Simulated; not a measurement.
# BaMg2Li2Si2, PBE: a self-consistent calculation at fixed positions

Program: an electronic-structure code (development build), plane waves with its own PAW datasets. The cell is disordered. It was generated, and needn't be a real material.

## Input

Lengths are in Å, energies in eV and positions fractional. Keys for the starting density, mixing and convergence are left out.

```yaml
crystal:
  lattice:
    - [5.833117, 1.948336, -0.304402]
    - [0.204434, 5.585178, -0.768651]
    - [0.528429, 0.407489, 4.887078]
  atoms:
    - { symbol: Ba, position: [0.075344, 0.973643, 0.839157] }
    - { symbol: Mg, position: [0.111109, 0.359448, 0.342012] }
    - { symbol: Mg, position: [0.336288, 0.37878, 0.812748] }
    - { symbol: Li, position: [0.585889, 0.926245, 0.965546] }
    - { symbol: Li, position: [0.370233, 0.684766, 0.304089] }
    - { symbol: Si, position: [0.68069, 0.155688, 0.37008] }
    - { symbol: Si, position: [0.699795, 0.465593, 0.955779] }
kpoints:
  mp_grid: { grid: [3, 4, 4], shift: [0.5, 0.5, 0.0] }
magnetization:
  spin_polarized: false
scf:
  occupations: { method: fermi_dirac }
  lower_state_search: "off"
hamiltonian:
  pseudopotentials: { kind: paw }
  xc: pbe
basis:
  ecutwfc: 420
```

## Result

- Free energy: -11476.0035 eV per cell, -1639.4291 eV per atom (its zero depends on the PAW datasets)
- Energy extrapolated to zero smearing: -11475.9297 eV per cell
- Valence electrons: 44
- k-points at the start of the run: 24
- Spin: not polarised

Electrons near each atom are the smooth valence density's integral over a sphere (radii in Å: Ba 1.40, Mg 1.40, Li 1.40, Si 1.40). The spheres may overlap, only waves up to 11 Å⁻¹ are summed, and the values aren't ionic charges.

| Atom | Electrons |
|---|---|
| Ba 1 | 7.51 |
| Mg 2 | 8.87 |
| Mg 3 | 9.09 |
| Li 4 | 2.82 |
| Li 5 | 2.73 |
| Si 6 | 2.95 |
| Si 7 | 3.12 |

Long-wave Fourier components of the smooth valence density, as its integral over the cell times exp(-iG·r), in electrons:

| h k l | d, Å | Re | Im |
|---|---|---|---|
| 1 0 0 | 5.727 | 2.60 | -11.6 |
| 0 1 0 | 5.257 | -5.09 | -11.1 |
| 0 0 1 | 4.900 | 4.30 | 3.21 |
| 1 1 0 | 4.835 | -1.72 | 4.16 |
| 1 0 1 | 3.929 | -0.78 | -2.47 |
| 0 1 -1 | 3.743 | 2.80 | -0.30 |
| 1 0 -1 | 3.547 | -6.55 | 4.82 |
| 1 1 1 | 3.461 | -2.92 | 6.65 |
| 0 1 1 | 3.445 | 2.86 | 4.90 |
| 1 1 -1 | 3.424 | 9.40 | -4.57 |
| 1 -1 0 | 3.323 | 7.59 | 9.30 |
| 2 1 0 | 3.011 | 2.63 | -2.10 |
| 1 -1 1 | 2.906 | 11.2 | 5.25 |
| 2 0 0 | 2.864 | -0.65 | -4.15 |

This state isn't known to be the ground state.
